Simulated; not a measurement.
# Cd4As3Ca, PBE: a self-consistent calculation at fixed positions

Program: an electronic-structure code (development build), plane waves with its own PAW datasets. The cell is a known structure type with other elements put in, then strained and with its atoms displaced. It was generated, and needn't be a real material.

## Input

Lengths are in Å, energies in eV and positions fractional. Keys for the starting density, mixing and convergence are left out.

```yaml
crystal:
  lattice:
    - [2.130244, 3.944536, -0.016163]
    - [-2.28482, 4.033781, 0.028272]
    - [-0.067427, -2.640724, 12.01091]
  atoms:
    - { symbol: Cd, position: [0.076345, 0.144353, 0.261236] }
    - { symbol: Cd, position: [0.917978, 0.93789, 0.741303] }
    - { symbol: Cd, position: [0.294569, 0.264222, 0.8955] }
    - { symbol: Cd, position: [0.74565, 0.684366, 0.097624] }
    - { symbol: As, position: [0.185025, 0.229399, 0.665078] }
    - { symbol: As, position: [0.75966, 0.741441, 0.311508] }
    - { symbol: As, position: [0.105545, 0.915798, 0.992369] }
    - { symbol: Ca, position: [0.485058, 0.452172, 0.496483] }
kpoints:
  mp_grid: { grid: [5, 5, 2], shift: [0.0, 0.5, 0.5] }
magnetization:
  spin_polarized: false
scf:
  occupations: { method: fermi_dirac }
  lower_state_search: "off"
hamiltonian:
  pseudopotentials: { kind: paw }
  xc: pbe
basis:
  ecutwfc: 420
```

## Result

- Free energy: -49404.5119 eV per cell, -6175.5640 eV per atom (its zero depends on the PAW datasets)
- Energy extrapolated to zero smearing: -49404.4596 eV per cell
- Valence electrons: 135
- k-points at the start of the run: 25
- Spin: not polarised

Electrons near each atom are the smooth valence density's integral over a sphere (radii in Å: Cd 1.40, As 1.40, Ca 1.40). The spheres may overlap, only waves up to 11 Å⁻¹ are summed, and the values aren't ionic charges.

| Atom | Electrons |
|---|---|
| Cd 1 | 18.83 |
| Cd 2 | 18.70 |
| Cd 3 | 18.72 |
| Cd 4 | 18.76 |
| As 5 | 14.04 |
| As 6 | 14.20 |
| As 7 | 14.01 |
| Ca 8 | 8.28 |

Long-wave Fourier components of the smooth valence density, as its integral over the cell times exp(-iG·r), in electrons:

| h k l | d, Å | Re | Im |
|---|---|---|---|
| 0 0 1 | 12.013 | 21.0 | 0.25 |
| 0 0 2 | 6.007 | -19.3 | 0.26 |
| 0 0 3 | 4.004 | 23.2 | 5.54 |
| 1 1 -1 | 3.962 | 20.7 | -10.3 |
| 0 1 0 | 3.912 | 20.9 | -3.54 |
| 1 1 0 | 3.895 | -20.1 | -8.97 |
| 0 1 -1 | 3.822 | -11.7 | -0.78 |
| 1 0 0 | 3.770 | 30.0 | -5.67 |
| 1 0 -1 | 3.728 | -15.7 | -5.70 |
| 1 1 -2 | 3.643 | 22.7 | 5.20 |
| 0 1 1 | 3.625 | 27.2 | 18.6 |
| 1 1 1 | 3.492 | -36.0 | 6.59 |
| 1 0 1 | 3.479 | 29.4 | -3.07 |
| 0 1 -2 | 3.421 | -32.5 | 4.66 |

This state isn't known to be the ground state.
